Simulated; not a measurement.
# MnI2, a composed functional: a self-consistent calculation at fixed positions

Program: an electronic-structure code (development build), plane waves with its own PAW datasets. The cell is a known structure type with other elements put in, then strained and with its atoms displaced. It was generated, and needn't be a real material.

## Input

Lengths are in Å, energies in eV and positions fractional. Keys for the starting density, mixing and convergence are left out.

```yaml
crystal:
  lattice:
    - [4.10205, -0.022928, 0.03661]
    - [-2.070881, 3.618201, -0.039661]
    - [0.059324, -0.039959, 6.823965]
  atoms:
    - { symbol: Mn, position: [0.002369, 0.026906, 0.979563] }
    - { symbol: I, position: [0.310739, 0.605884, 0.234468] }
    - { symbol: I, position: [0.686947, 0.310244, 0.751555] }
kpoints:
  mp_grid: { grid: [5, 5, 3], shift: [0.5, 0.5, 0.0] }
magnetization:
  spin_polarized: false
scf:
  occupations: { method: fermi_dirac }
  lower_state_search: "off"
hamiltonian:
  pseudopotentials: { kind: paw }
  xc: { exchange: r2scan, correlation: pbesol }
basis:
  ecutwfc: 500
```

## Result

- Free energy: -18982.5122 eV per cell, -6327.5041 eV per atom (its zero depends on the PAW datasets)
- Energy extrapolated to zero smearing: -18982.3962 eV per cell
- Valence electrons: 49
- k-points at the start of the run: 38
- Spin: not polarised

Electrons near each atom are the smooth valence density's integral over a sphere (radii in Å: Mn 1.40, I 1.40). The spheres may overlap, only waves up to 11 Å⁻¹ are summed, and the values aren't ionic charges.

| Atom | Electrons |
|---|---|
| Mn 1 | 13.97 |
| I 2 | 15.08 |
| I 3 | 15.10 |

Long-wave Fourier components of the smooth valence density, as its integral over the cell times exp(-iG·r), in electrons:

| h k l | d, Å | Re | Im |
|---|---|---|---|
| 0 0 1 | 6.823 | 15.2 | 1.80 |
| 0 1 0 | 3.606 | -2.22 | -5.58 |
| 1 -1 0 | 3.582 | -0.28 | 4.79 |
| 1 0 0 | 3.549 | 2.60 | -0.23 |
| 0 0 2 | 3.411 | -11.4 | 0.90 |
| 0 1 -1 | 3.204 | -7.09 | -7.11 |
| 1 -1 1 | 3.200 | 27.5 | -0.67 |
| 0 1 1 | 3.173 | 26.1 | 4.45 |
| 1 0 1 | 3.160 | -9.31 | 0.20 |
| 1 -1 -1 | 3.144 | -7.13 | 5.84 |
| 1 0 -1 | 3.136 | 29.4 | -2.23 |
| 1 -1 2 | 2.497 | 18.4 | 2.01 |
| 0 1 -2 | 2.493 | 16.7 | -2.35 |
| 1 0 2 | 2.471 | 13.4 | 2.62 |

This state isn't known to be the ground state.
